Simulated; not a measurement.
# Ba2CaTeP6, r2SCAN: a self-consistent calculation at fixed positions

Program: an electronic-structure code (development build), plane waves with its own PAW datasets. The cell is a known structure type with other elements put in, at an estimated volume. It was generated, and needn't be a real material.

## Input

Lengths are in Å, energies in eV and positions fractional. Keys for the starting density, mixing and convergence are left out.

```yaml
crystal:
  lattice:
    - [0.0, 4.571409, 4.571409]
    - [4.571409, 0.0, 4.571409]
    - [4.571409, 4.571409, 0.0]
  atoms:
    - { symbol: Ba, position: [0.25, 0.25, 0.25] }
    - { symbol: Ba, position: [0.75, 0.75, 0.75] }
    - { symbol: Ca, position: [0.0, 0.0, 0.0] }
    - { symbol: Te, position: [0.5, 0.5, 0.5] }
    - { symbol: P, position: [0.731, 0.269, 0.269] }
    - { symbol: P, position: [0.269, 0.731, 0.269] }
    - { symbol: P, position: [0.269, 0.731, 0.731] }
    - { symbol: P, position: [0.731, 0.269, 0.731] }
    - { symbol: P, position: [0.269, 0.269, 0.731] }
    - { symbol: P, position: [0.731, 0.731, 0.269] }
kpoints:
  mp_grid: { grid: [4, 4, 4], shift: [0.0, 0.0, 0.0] }
magnetization:
  spin_polarized: false
scf:
  occupations: { method: gaussian, width: 0.1323 }
  lower_state_search: "off"
hamiltonian:
  pseudopotentials: { kind: paw }
  xc: r2scan
basis:
  ecutwfc: 500
```

## Result

- Free energy: -25290.0857 eV per cell, -2529.0086 eV per atom (its zero depends on the PAW datasets)
- Energy extrapolated to zero smearing: -25290.0507 eV per cell
- Valence electrons: 76
- k-points at the start of the run: 8
- Spin: not polarised

Electrons near each atom are the smooth valence density's integral over a sphere (radii in Å: Ba 1.40, Ca 1.40, Te 1.40, P 1.39). The spheres may overlap, only waves up to 11 Å⁻¹ are summed, and the values aren't ionic charges.

| Atom | Electrons |
|---|---|
| Ba 1 | 7.46 |
| Ba 2 | 7.46 |
| Ca 3 | 9.25 |
| Te 4 | 16.11 |
| P 5 | 4.99 |
| P 6 | 4.99 |
| P 7 | 4.99 |
| P 8 | 4.99 |
| P 9 | 4.99 |
| P 10 | 4.99 |

Long-wave Fourier components of the smooth valence density, as its integral over the cell times exp(-iG·r), in electrons:

| h k l | d, Å | Re | Im |
|---|---|---|---|
| 0 0 1 | 5.279 | -7.58 | 0.00 |
| 0 1 0 | 5.279 | -7.58 | 0.00 |
| 1 0 0 | 5.279 | -7.58 | 0.00 |
| 1 1 1 | 5.279 | -7.58 | 0.00 |
| 0 1 1 | 4.571 | 14.5 | 0.00 |
| 1 0 1 | 4.571 | 14.5 | 0.00 |
| 1 1 0 | 4.571 | 14.5 | 0.00 |
| 0 1 -1 | 3.232 | 19.7 | 0.00 |
| 1 0 -1 | 3.232 | 19.7 | 0.00 |
| 1 1 2 | 3.232 | 19.7 | 0.00 |
| 1 2 1 | 3.232 | 19.7 | 0.00 |
| 1 -1 0 | 3.232 | 19.7 | 0.00 |
| 2 1 1 | 3.232 | 19.7 | 0.00 |
| 0 1 2 | 2.757 | -3.10 | 0.00 |

This state isn't known to be the ground state.
